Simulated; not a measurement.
# CaAu2Ge2, a composed functional: a self-consistent calculation at fixed positions

Program: an electronic-structure code (development build), plane waves with its own PAW datasets. The cell is strained, with displaced atoms. It was generated, and needn't be a real material.

## Input

Lengths are in Å, energies in eV and positions fractional. Keys for the starting density, mixing and convergence are left out.

```yaml
crystal:
  lattice:
    - [0.097839, 4.440443, 0.003215]
    - [4.434183, 0.097839, 0.043739]
    - [2.215508, 2.265429, -5.476166]
  atoms:
    - { symbol: Ca, position: [0.006998, 0.026021, 0.987748] }
    - { symbol: Au, position: [0.755341, 0.23589, 0.508793] }
    - { symbol: Au, position: [0.234604, 0.742258, 0.504663] }
    - { symbol: Ge, position: [0.388176, 0.395237, 0.228011] }
    - { symbol: Ge, position: [0.665196, 0.615032, 0.755853] }
kpoints:
  mp_grid: { grid: [3, 3, 2], shift: [0, 0, 0] }
magnetization:
  spin_polarized: false
scf:
  occupations: { method: fermi_dirac }
hamiltonian:
  pseudopotentials: { kind: paw }
  xc: { exchange: pbesol, correlation: pbesol, exx: { coeff: 0.201 } }
basis:
  ecutwfc: 420
```

## Result

The hybrid ran on the mesh above. Its free energy and density were then corrected to a 5×4×4 mesh, by adding the change that a PBEsol run showed between the two meshes.

- Free energy: -36407.0004 eV per cell, -7281.4001 eV per atom (its zero depends on the PAW datasets)
- Valence electrons: 76
- k-points at the start of the run: 10
- Spin: not polarised

Electrons near each atom are the smooth valence density's integral over a sphere (radii in Å: Ca 1.40, Au 1.40, Ge 1.40). The spheres may overlap, only waves up to 11 Å⁻¹ are summed, and the values aren't ionic charges.

| Atom | Electrons |
|---|---|
| Ca 1 | 8.29 |
| Au 2 | 17.93 |
| Au 3 | 17.93 |
| Ge 4 | 12.91 |
| Ge 5 | 13.08 |

Long-wave Fourier components of the smooth valence density, as its integral over the cell times exp(-iG·r), in electrons:

| h k l | d, Å | Re | Im |
|---|---|---|---|
| 0 0 1 | 5.499 | -22.5 | 2.11 |
| 0 1 0 | 4.137 | -9.91 | -0.56 |
| 1 0 0 | 4.116 | -5.47 | 2.17 |
| 1 0 1 | 4.114 | -13.6 | 2.40 |
| 0 1 1 | 4.083 | -9.06 | -0.90 |
| 1 1 1 | 3.207 | 0.77 | -5.18 |
| 1 -1 0 | 3.068 | 0.74 | -1.04 |
| 0 1 -1 | 2.851 | 15.0 | -2.23 |
| 1 0 -1 | 2.827 | 16.8 | -3.56 |
| 1 0 2 | 2.825 | 16.5 | -0.14 |
| 0 1 2 | 2.798 | 17.0 | 0.78 |
| 1 1 0 | 2.787 | 27.0 | 1.10 |
| 1 1 2 | 2.753 | 29.7 | -0.21 |
| 0 0 2 | 2.749 | 8.50 | -2.87 |

This state isn't known to be the ground state.
